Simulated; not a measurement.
# La2O2SeS, a composed functional: a self-consistent calculation at fixed positions

Program: an electronic-structure code (development build), plane waves with its own PAW datasets. The cell is a crystal's, with a point defect. It was generated, and needn't be a real material.

## Input

Lengths are in Å, energies in eV and positions fractional. Keys for the starting density, mixing and convergence are left out.

```yaml
crystal:
  lattice:
    - [2.082118, 3.760335, 0.011993]
    - [-2.098892, 3.770019, -0.00379]
    - [0.027628, 0.00829, 7.436796]
  atoms:
    - { symbol: La, position: [0.339983, 0.320599, 0.288727] }
    - { symbol: La, position: [0.746761, 0.643944, 0.71148] }
    - { symbol: O, position: [0.362439, 0.330181, 0.636817] }
    - { symbol: O, position: [0.663623, 0.700234, 0.3579] }
    - { symbol: Se, position: [0.002714, 0.98381, 0.987767] }
    - { symbol: S, position: [0.018649, 0.979237, 0.547415] }
kpoints:
  mp_grid: { grid: [3, 3, 2], shift: [0, 0, 0] }
magnetization:
  spin_polarized: false
scf:
  occupations: { method: gaussian, width: 0.3 }
hamiltonian:
  pseudopotentials: { kind: paw }
  xc:
    exchange: pbe
    correlation: pbe
    exx: { coeff: 0.261, omega: 0.152 }
basis:
  ecutwfc: 420
```

## Result

The hybrid ran on the mesh above. Its free energy and density were then corrected to a 5×5×3 mesh, by adding the change that a PBE run showed between the two meshes.

- Free energy: -20023.6128 eV per cell, -3337.2688 eV per atom (its zero depends on the PAW datasets)
- Valence electrons: 56
- k-points at the start of the run: 10
- Spin: not polarised

Electrons near each atom are the smooth valence density's integral over a sphere (radii in Å: La 1.40, O 0.95, Se 1.40, S 1.32). The spheres may overlap, only waves up to 11 Å⁻¹ are summed, and the values aren't ionic charges.

| Atom | Electrons |
|---|---|
| La 1 | 8.09 |
| La 2 | 8.27 |
| O 3 | 5.60 |
| O 4 | 5.63 |
| Se 5 | 15.04 |
| S 6 | 5.35 |

Long-wave Fourier components of the smooth valence density, as its integral over the cell times exp(-iG·r), in electrons:

| h k l | d, Å | Re | Im |
|---|---|---|---|
| 0 0 1 | 7.437 | -1.83 | 2.58 |
| 1 1 0 | 3.765 | 3.59 | 3.13 |
| 0 0 2 | 3.718 | 3.68 | -0.06 |
| 0 1 0 | 3.662 | 6.12 | 1.56 |
| 1 0 0 | 3.648 | 6.96 | 0.83 |
| 1 1 1 | 3.362 | 13.8 | 1.94 |
| 1 1 -1 | 3.356 | 12.9 | -1.80 |
| 0 1 -1 | 3.293 | 13.2 | 0.48 |
| 1 0 1 | 3.285 | 10.6 | 3.42 |
| 0 1 1 | 3.278 | 11.2 | 1.10 |
| 1 0 -1 | 3.265 | 14.8 | -3.94 |
| 1 1 2 | 2.649 | 20.4 | -0.06 |
| 1 1 -2 | 2.643 | 11.3 | 0.84 |
| 0 1 -2 | 2.616 | 19.6 | -0.23 |

This state isn't known to be the ground state.
